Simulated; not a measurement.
# Sb2CaZn2, a composed functional: a self-consistent calculation at fixed positions

Program: an electronic-structure code (development build), plane waves with its own PAW datasets. The cell is a known structure type with other elements put in, at an estimated volume. It was generated, and needn't be a real material.

## Input

Lengths are in Å, energies in eV and positions fractional. Keys for the starting density, mixing and convergence are left out.

```yaml
crystal:
  lattice:
    - [4.354687, 0.0, 0.0]
    - [-2.177344, 3.771272, 0.0]
    - [0.0, 0.0, 7.334541]
  atoms:
    - { symbol: Sb, position: [0.3333, 0.6667, 0.2583] }
    - { symbol: Sb, position: [0.6667, 0.3333, 0.7417] }
    - { symbol: Ca, position: [0.0, 0.0, 0.0] }
    - { symbol: Zn, position: [0.3333, 0.6667, 0.6303] }
    - { symbol: Zn, position: [0.6667, 0.3333, 0.3697] }
kpoints:
  mp_grid: { grid: [5, 5, 3], shift: [0.0, 0.0, 0.0] }
magnetization:
  spin_polarized: false
scf:
  occupations: { method: fermi_dirac, width: 0.0562 }
  lower_state_search: "off"
hamiltonian:
  pseudopotentials: { kind: paw }
  xc:
    exchange: { pbe: { weight: 1.0, kappa: 0.849, mu: 0.129 } }
    correlation: pbe
basis:
  ecutwfc: 420
```

## Result

- Free energy: -21158.2937 eV per cell, -4231.6587 eV per atom (its zero depends on the PAW datasets)
- Energy extrapolated to zero smearing: -21158.2897 eV per cell
- Valence electrons: 64
- k-points at the start of the run: 24
- Spin: not polarised

Electrons near each atom are the smooth valence density's integral over a sphere (radii in Å: Sb 1.40, Ca 1.40, Zn 1.40). The spheres may overlap, only waves up to 11 Å⁻¹ are summed, and the values aren't ionic charges.

| Atom | Electrons |
|---|---|
| Sb 1 | 13.29 |
| Sb 2 | 13.29 |
| Ca 3 | 8.44 |
| Zn 4 | 11.28 |
| Zn 5 | 11.28 |

Long-wave Fourier components of the smooth valence density, as its integral over the cell times exp(-iG·r), in electrons:

| h k l | d, Å | Re | Im |
|---|---|---|---|
| 0 0 1 | 7.335 | -7.88 | 0.00 |
| 1 0 0 | 3.771 | -13.3 | 0.00 |
| 0 1 0 | 3.771 | -13.3 | 0.00 |
| 1 -1 0 | 3.771 | -13.4 | 0.00 |
| 0 0 2 | 3.667 | -15.3 | 0.00 |
| 1 0 1 | 3.354 | 7.08 | 0.00 |
| 1 0 -1 | 3.354 | 18.2 | 0.00 |
| 0 1 1 | 3.354 | 18.2 | 0.00 |
| 0 1 -1 | 3.354 | 7.08 | 0.00 |
| 1 -1 1 | 3.354 | 18.2 | 0.00 |
| 1 -1 -1 | 3.354 | 7.09 | 0.00 |
| 1 0 2 | 2.629 | 1.32 | 0.00 |
| 1 0 -2 | 2.629 | 25.4 | 0.00 |
| 0 1 2 | 2.629 | 25.4 | 0.00 |

This state isn't known to be the ground state.
